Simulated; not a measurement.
# SeRh2, a composed functional: a self-consistent calculation at fixed positions

Program: an electronic-structure code (development build), plane waves with its own PAW datasets. The cell is a crystal's, with a point defect. It was generated, and needn't be a real material.

## Input

Lengths are in Å, energies in eV and positions fractional. Keys for the starting density, mixing and convergence are left out.

```yaml
crystal:
  lattice:
    - [1.833226, 3.204039, 0.102607]
    - [-1.805295, 3.187913, 0.027049]
    - [0.114476, 0.113413, 5.533265]
  atoms:
    - { symbol: Se, position: [0.673764, 0.663556, 0.782821] }
    - { symbol: Rh, position: [0.912571, 0.03357, 0.035285] }
    - { symbol: Rh, position: [0.013072, 0.949888, 0.472783] }
kpoints:
  mp_grid: { grid: [6, 6, 3], shift: [0.0, 0.0, 0.5] }
magnetization:
  spin_polarized: false
scf:
  occupations: { method: fermi_dirac }
  lower_state_search: "off"
hamiltonian:
  pseudopotentials: { kind: paw }
  xc: { exchange: r2scan, correlation: pbesol }
basis:
  ecutwfc: 500
```

## Result

- Free energy: -18328.9041 eV per cell, -6109.6347 eV per atom (its zero depends on the PAW datasets)
- Energy extrapolated to zero smearing: -18328.8607 eV per cell
- Valence electrons: 50
- k-points at the start of the run: 56
- Spin: not polarised

Electrons near each atom are the smooth valence density's integral over a sphere (radii in Å: Se 1.40, Rh 1.40). The spheres may overlap, only waves up to 11 Å⁻¹ are summed, and the values aren't ionic charges.

| Atom | Electrons |
|---|---|
| Se 1 | 15.13 |
| Rh 2 | 16.14 |
| Rh 3 | 15.97 |

Long-wave Fourier components of the smooth valence density, as its integral over the cell times exp(-iG·r), in electrons:

| h k l | d, Å | Re | Im |
|---|---|---|---|
| 0 0 1 | 5.526 | 2.70 | 7.97 |
| 1 1 0 | 3.194 | 15.7 | -3.23 |
| 1 0 0 | 3.170 | 15.5 | 14.8 |
| 0 1 0 | 3.150 | 15.7 | 10.6 |
| 1 0 1 | 2.819 | -10.5 | -0.41 |
| 1 1 1 | 2.815 | 8.29 | -9.89 |
| 0 0 2 | 2.763 | 9.11 | 3.21 |
| 0 1 -1 | 2.755 | 7.56 | 5.60 |
| 0 1 1 | 2.718 | -9.29 | -12.0 |
| 1 1 -1 | 2.718 | -11.0 | 7.95 |
| 1 0 -1 | 2.686 | 5.31 | 15.5 |
| 1 0 2 | 2.143 | 15.1 | -5.53 |
| 1 1 2 | 2.133 | 20.3 | 8.02 |
| 0 1 -2 | 2.094 | 20.8 | -3.24 |

This state isn't known to be the ground state.
